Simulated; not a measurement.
# CeIn5Co, PBE: a self-consistent calculation at fixed positions

Program: an electronic-structure code (development build), plane waves with its own PAW datasets. The cell is strained, with displaced atoms. It was generated, and needn't be a real material.

## Input

Lengths are in Å, energies in eV and positions fractional. Keys for the starting density, mixing and convergence are left out.

```yaml
crystal:
  lattice:
    - [4.401978, -0.005561, -0.004788]
    - [-0.005561, 4.438288, 0.023498]
    - [-0.007846, 0.038508, 7.436626]
  atoms:
    - { symbol: Ce, position: [0.005719, 0.992018, 0.006301] }
    - { symbol: In, position: [0.992658, 0.478021, 0.309001] }
    - { symbol: In, position: [0.466365, 0.000519, 0.307088] }
    - { symbol: In, position: [0.978617, 0.514514, 0.67403] }
    - { symbol: In, position: [0.484534, 0.012999, 0.692323] }
    - { symbol: Co, position: [0.979158, 0.9911, 0.505578] }
    - { symbol: In, position: [0.479594, 0.494094, 0.990027] }
kpoints:
  mp_grid: { grid: [4, 4, 3], shift: [0.5, 0.5, 0.0] }
magnetization:
  spin_polarized: false
scf:
  occupations: { method: fermi_dirac }
  lower_state_search: "off"
hamiltonian:
  pseudopotentials: { kind: paw }
  xc: pbe
basis:
  ecutwfc: 420
```

## Result

- Free energy: -39692.0880 eV per cell, -5670.2983 eV per atom (its zero depends on the PAW datasets)
- Energy extrapolated to zero smearing: -39691.9782 eV per cell
- Valence electrons: 94
- k-points at the start of the run: 24
- Spin: not polarised

Electrons near each atom are the smooth valence density's integral over a sphere (radii in Å: Ce 1.40, In 1.40, Co 1.39). The spheres may overlap, only waves up to 11 Å⁻¹ are summed, and the values aren't ionic charges.

| Atom | Electrons |
|---|---|
| Ce 1 | 9.50 |
| In 2 | 11.65 |
| In 3 | 11.64 |
| In 4 | 11.68 |
| In 5 | 11.65 |
| Co 6 | 16.91 |
| In 7 | 11.62 |

Long-wave Fourier components of the smooth valence density, as its integral over the cell times exp(-iG·r), in electrons:

| h k l | d, Å | Re | Im |
|---|---|---|---|
| 0 0 1 | 7.436 | -12.2 | 0.36 |
| 0 1 0 | 4.438 | 12.6 | -0.45 |
| 1 0 0 | 4.402 | 12.5 | -0.85 |
| 0 1 1 | 3.829 | -16.9 | -0.48 |
| 0 1 -1 | 3.793 | -14.5 | -0.45 |
| 1 0 -1 | 3.792 | -16.0 | -2.05 |
| 1 0 1 | 3.784 | -19.3 | -3.90 |
| 0 0 2 | 3.718 | 3.94 | -1.69 |
| 1 -1 0 | 3.129 | -5.38 | -2.85 |
| 1 1 0 | 3.122 | -5.84 | 0.22 |
| 1 -1 -1 | 2.893 | 8.30 | -0.26 |
| 1 1 1 | 2.884 | 7.78 | 0.92 |
| 1 -1 1 | 2.875 | 11.7 | 2.01 |
| 1 1 -1 | 2.872 | 12.6 | -0.65 |

This state isn't known to be the ground state.
